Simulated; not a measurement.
# HCa2N2Te4Cu2Ag2, a composed functional: a self-consistent calculation at fixed positions

Program: an electronic-structure code (development build), plane waves with its own PAW datasets. The cell is a stack of two films. It was generated, and needn't be a real material.

## Input

Lengths are in Å, energies in eV and positions fractional. Keys for the starting density, mixing and convergence are left out.

```yaml
crystal:
  lattice:
    - [7.417968, -0.09369, -0.211085]
    - [0.318854, 3.316587, 0.031541]
    - [-0.294195, 0.134974, 10.599213]
  atoms:
    - { symbol: H, position: [0.26829, 0.27901, 0.070239] }
    - { symbol: Ca, position: [0.587146, 0.569737, 0.060902] }
    - { symbol: Ca, position: [0.956218, 0.926732, 0.064197] }
    - { symbol: "N", position: [0.14043, 0.215793, 0.145759] }
    - { symbol: "N", position: [0.747956, 0.955646, 0.21633] }
    - { symbol: Te, position: [0.399173, 0.116472, 0.363286] }
    - { symbol: Te, position: [0.383935, 0.107831, 0.71344] }
    - { symbol: Cu, position: [0.158964, 0.10982, 0.531903] }
    - { symbol: Cu, position: [0.134279, 0.200171, 0.86377] }
    - { symbol: Ag, position: [0.107502, 0.62935, 0.393209] }
    - { symbol: Ag, position: [0.116801, 0.710462, 0.716652] }
    - { symbol: Te, position: [0.870921, 0.589243, 0.573868] }
    - { symbol: Te, position: [0.868509, 0.582366, 0.881145] }
kpoints:
  mp_grid: { grid: [3, 5, 2], shift: [0.5, 0.5, 0.5] }
magnetization:
  spin_polarized: false
scf:
  occupations: { method: fermi_dirac }
  lower_state_search: "off"
hamiltonian:
  pseudopotentials: { kind: paw }
  xc: { exchange: r2scan, correlation: pbe }
basis:
  ecutwfc: 500
```

## Result

- Free energy: -60863.5603 eV per cell, -4681.8123 eV per atom (its zero depends on the PAW datasets)
- Energy extrapolated to zero smearing: -60863.4321 eV per cell
- Valence electrons: 171
- k-points at the start of the run: 15
- Spin: not polarised

Electrons near each atom are the smooth valence density's integral over a sphere (radii in Å: H 0.66, Ca 1.40, N 1.02, Te 1.40, Cu 1.40, Ag 1.40). The spheres may overlap, only waves up to 11 Å⁻¹ are summed, and the values aren't ionic charges.

| Atom | Electrons |
|---|---|
| H 1 | 0.65 |
| Ca 2 | 8.48 |
| Ca 3 | 9.40 |
| N 4 | 4.70 |
| N 5 | 4.45 |
| Te 6 | 13.99 |
| Te 7 | 14.30 |
| Cu 8 | 19.35 |
| Cu 9 | 19.19 |
| Ag 10 | 18.36 |
| Ag 11 | 18.91 |
| Te 12 | 14.25 |
| Te 13 | 14.61 |

Long-wave Fourier components of the smooth valence density, as its integral over the cell times exp(-iG·r), in electrons:

| h k l | d, Å | Re | Im |
|---|---|---|---|
| 0 0 1 | 10.584 | -17.8 | 28.2 |
| 1 0 0 | 7.384 | 49.9 | -41.2 |
| 1 0 -1 | 6.228 | -16.8 | 5.68 |
| 1 0 1 | 5.897 | 8.74 | 47.3 |
| 0 0 2 | 5.292 | 3.65 | 11.3 |
| 1 0 -2 | 4.425 | -1.54 | 3.96 |
| 1 0 2 | 4.188 | 29.1 | 17.5 |
| 2 0 0 | 3.692 | 2.18 | -21.3 |
| 2 0 -1 | 3.551 | 4.72 | 6.06 |
| 0 0 3 | 3.528 | -5.63 | -12.7 |
| 2 0 1 | 3.425 | 6.96 | -1.11 |
| 0 1 0 | 3.320 | 6.13 | -1.89 |
| 1 0 -3 | 3.258 | -0.95 | -14.8 |
| 0 1 1 | 3.190 | -3.39 | -6.67 |

This state isn't known to be the ground state.
